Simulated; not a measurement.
# Ce2Pt2Ge4, a composed functional: a self-consistent calculation at fixed positions

Program: an electronic-structure code (development build), plane waves with its own PAW datasets. The cell is a known structure type with other elements put in, then strained and with its atoms displaced. It was generated, and needn't be a real material.

## Input

Lengths are in Å, energies in eV and positions fractional. Keys for the starting density, mixing and convergence are left out.

```yaml
crystal:
  lattice:
    - [4.468988, -0.090759, -0.083039]
    - [2.411419, -8.612285, -0.034645]
    - [0.082071, 0.003485, -4.405805]
  atoms:
    - { symbol: Ce, position: [0.112206, 0.776654, 0.770617] }
    - { symbol: Ce, position: [0.880826, 0.233959, 0.245332] }
    - { symbol: Pt, position: [0.275028, 0.383045, 0.74459] }
    - { symbol: Pt, position: [0.707754, 0.622112, 0.242882] }
    - { symbol: Ge, position: [0.755153, 0.506475, 0.754026] }
    - { symbol: Ge, position: [0.240437, 0.491745, 0.241989] }
    - { symbol: Ge, position: [0.454066, 0.082246, 0.730678] }
    - { symbol: Ge, position: [0.523698, 0.906461, 0.280064] }
kpoints:
  mp_grid: { grid: [4, 2, 4], shift: [0.5, 0.0, 0.0] }
magnetization:
  spin_polarized: false
scf:
  occupations: { method: fermi_dirac, width: 0.0297 }
  lower_state_search: "off"
hamiltonian:
  pseudopotentials: { kind: paw }
  xc:
    exchange: { pbe: { weight: 1.0, kappa: 1.183, mu: 0.1372 } }
    correlation: pbe
basis:
  ecutwfc: 420
```

## Result

- Free energy: -54802.3519 eV per cell, -6850.2940 eV per atom (its zero depends on the PAW datasets)
- Energy extrapolated to zero smearing: -54802.3332 eV per cell
- Valence electrons: 116
- k-points at the start of the run: 16
- Spin: not polarised

Electrons near each atom are the smooth valence density's integral over a sphere (radii in Å: Ce 1.40, Pt 1.40, Ge 1.40). The spheres may overlap, only waves up to 11 Å⁻¹ are summed, and the values aren't ionic charges.

| Atom | Electrons |
|---|---|
| Ce 1 | 9.25 |
| Ce 2 | 9.26 |
| Pt 3 | 17.35 |
| Pt 4 | 17.33 |
| Ge 5 | 13.59 |
| Ge 6 | 13.55 |
| Ge 7 | 12.92 |
| Ge 8 | 13.00 |

Long-wave Fourier components of the smooth valence density, as its integral over the cell times exp(-iG·r), in electrons:

| h k l | d, Å | Re | Im |
|---|---|---|---|
| 0 1 0 | 8.562 | -25.7 | 0.96 |
| 0 0 1 | 4.404 | -1.37 | 0.09 |
| 1 1 0 | 4.363 | -27.0 | -3.01 |
| 0 2 0 | 4.281 | 21.0 | 1.86 |
| 1 0 0 | 4.277 | -16.2 | -1.62 |
| 0 1 -1 | 3.920 | -19.2 | 0.24 |
| 0 1 1 | 3.912 | 11.9 | 1.48 |
| 1 2 0 | 3.588 | 7.28 | -0.99 |
| 1 -1 0 | 3.448 | -1.22 | 0.55 |
| 1 1 1 | 3.156 | -9.07 | -0.77 |
| 1 0 1 | 3.125 | 16.4 | 1.60 |
| 0 2 -1 | 3.074 | 4.10 | -3.59 |
| 0 2 1 | 3.065 | -6.70 | 0.86 |
| 1 1 -1 | 3.046 | 14.9 | 1.36 |

This state isn't known to be the ground state.
